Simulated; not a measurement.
# S6Ba2Ag2Tb2, r2SCAN: a self-consistent calculation at fixed positions

Program: an electronic-structure code (development build), plane waves with its own PAW datasets. The cell is a known structure type with other elements put in, at an estimated volume. It was generated, and needn't be a real material.

## Input

Lengths are in Å, energies in eV and positions fractional. Keys for the starting density, mixing and convergence are left out.

```yaml
crystal:
  lattice:
    - [0.0, 4.042466, 0.0]
    - [8.731485, -2.021233, 0.0]
    - [1.96118, 0.0, -8.341902]
  atoms:
    - { symbol: S, position: [0.5, 0.0, 0.5] }
    - { symbol: S, position: [0.6764, 0.3528, 0.6986] }
    - { symbol: S, position: [0.3236, 0.6472, 0.3014] }
    - { symbol: S, position: [0.0, 0.0, 0.0] }
    - { symbol: S, position: [0.3263, 0.6526, 0.8683] }
    - { symbol: S, position: [0.6737, 0.3474, 0.1317] }
    - { symbol: Ba, position: [0.136, 0.272, 0.4315] }
    - { symbol: Ba, position: [0.864, 0.728, 0.5685] }
    - { symbol: Ag, position: [0.5138, 0.0276, 0.7911] }
    - { symbol: Ag, position: [0.4862, 0.9724, 0.2089] }
    - { symbol: Tb, position: [0.1638, 0.3276, 0.9195] }
    - { symbol: Tb, position: [0.8362, 0.6724, 0.0805] }
kpoints:
  mp_grid: { grid: [5, 2, 2], shift: [0.0, 0.5, 0.5] }
magnetization:
  spin_polarized: false
scf:
  occupations: { method: fermi_dirac, width: 0.0771 }
hamiltonian:
  pseudopotentials: { kind: paw }
  xc: r2scan
basis:
  ecutwfc: 500
```

## Result

- Free energy: -52496.4628 eV per cell, -4374.7052 eV per atom (its zero depends on the PAW datasets)
- Energy extrapolated to zero smearing: -52496.4470 eV per cell
- Valence electrons: 132
- k-points at the start of the run: 10 (the crystal's symmetry wasn't imposed)
- Spin: not polarised

Electrons near each atom are the smooth valence density's integral over a sphere (radii in Å: S 1.32, Ba 1.40, Ag 1.40, Tb 1.40). The spheres may overlap, only waves up to 11 Å⁻¹ are summed, and the values aren't ionic charges.

| Atom | Electrons |
|---|---|
| S 1 | 5.42 |
| S 2 | 5.40 |
| S 3 | 5.40 |
| S 4 | 5.39 |
| S 5 | 5.43 |
| S 6 | 5.43 |
| Ba 7 | 7.37 |
| Ba 8 | 7.37 |
| Ag 9 | 17.97 |
| Ag 10 | 17.97 |
| Tb 11 | 16.74 |
| Tb 12 | 16.74 |

Long-wave Fourier components of the smooth valence density, as its integral over the cell times exp(-iG·r), in electrons:

| h k l | d, Å | Re | Im |
|---|---|---|---|
| 0 1 0 | 8.500 | 14.7 | 0.00 |
| 0 0 1 | 8.342 | 28.2 | 0.00 |
| 0 1 1 | 6.780 | 10.1 | 0.00 |
| 0 1 -1 | 5.371 | -19.7 | 0.00 |
| 0 2 0 | 4.250 | 5.34 | 0.00 |
| 0 2 1 | 4.195 | -0.21 | 0.00 |
| 0 0 2 | 4.171 | -3.36 | 0.00 |
| 0 1 2 | 4.138 | -0.22 | 0.00 |
| 1 0 0 | 3.933 | -15.8 | 0.00 |
| 1 -1 0 | 3.933 | -15.8 | 0.00 |
| 1 0 1 | 3.632 | 9.09 | 0.00 |
| 1 -1 -1 | 3.632 | 9.09 | 0.00 |
| 1 0 -1 | 3.487 | 0.61 | 0.01 |
| 1 -1 1 | 3.487 | 0.61 | 0.01 |

This state isn't known to be the ground state.
